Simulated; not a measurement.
# Si2LaPt2, PBE: a self-consistent calculation at fixed positions

Program: an electronic-structure code (development build), plane waves with its own PAW datasets. The cell is a known structure type with other elements put in, at an estimated volume. It was generated, and needn't be a real material.

## Input

Lengths are in Å, energies in eV and positions fractional. Keys for the starting density, mixing and convergence are left out.

```yaml
crystal:
  lattice:
    - [0.0, 4.241101, 0.0]
    - [4.241101, 0.0, 0.0]
    - [2.120551, 2.120551, -5.146395]
  atoms:
    - { symbol: Si, position: [0.37, 0.37, 0.26] }
    - { symbol: Si, position: [0.63, 0.63, 0.74] }
    - { symbol: La, position: [0.0, 0.0, 0.0] }
    - { symbol: Pt, position: [0.75, 0.25, 0.5] }
    - { symbol: Pt, position: [0.25, 0.75, 0.5] }
kpoints:
  mp_grid: { grid: [5, 5, 4], shift: [0.0, 0.0, 0.5] }
magnetization:
  spin_polarized: false
scf:
  occupations: { method: fermi_dirac }
  lower_state_search: "off"
hamiltonian:
  pseudopotentials: { kind: paw }
  xc: pbe
basis:
  ecutwfc: 420
```

## Result

- Free energy: -32572.7871 eV per cell, -6514.5574 eV per atom (its zero depends on the PAW datasets)
- Energy extrapolated to zero smearing: -32572.7360 eV per cell
- Valence electrons: 55
- k-points at the start of the run: 30
- Spin: not polarised

Electrons near each atom are the smooth valence density's integral over a sphere (radii in Å: Si 1.40, La 1.40, Pt 1.40). The spheres may overlap, only waves up to 11 Å⁻¹ are summed, and the values aren't ionic charges.

| Atom | Electrons |
|---|---|
| Si 1 | 3.70 |
| Si 2 | 3.70 |
| La 3 | 8.22 |
| Pt 4 | 17.21 |
| Pt 5 | 17.21 |

Long-wave Fourier components of the smooth valence density, as its integral over the cell times exp(-iG·r), in electrons:

| h k l | d, Å | Re | Im |
|---|---|---|---|
| 0 0 1 | 5.146 | -22.8 | 0.00 |
| 0 1 0 | 3.921 | 3.23 | 0.00 |
| 1 0 1 | 3.921 | 3.23 | 0.00 |
| 0 1 1 | 3.921 | 3.23 | 0.00 |
| 1 0 0 | 3.921 | 3.23 | 0.00 |
| 1 1 1 | 2.999 | -15.7 | 0.00 |
| 1 -1 0 | 2.999 | -15.7 | 0.00 |
| 0 1 2 | 2.667 | 4.26 | 0.00 |
| 0 1 -1 | 2.667 | 4.25 | 0.00 |
| 1 0 2 | 2.667 | 4.26 | 0.00 |
| 1 0 -1 | 2.667 | 4.25 | 0.00 |
| 1 1 0 | 2.591 | 21.5 | 0.00 |
| 1 -1 1 | 2.591 | 21.5 | 0.00 |
| 1 1 2 | 2.591 | 21.5 | 0.00 |

This state isn't known to be the ground state.
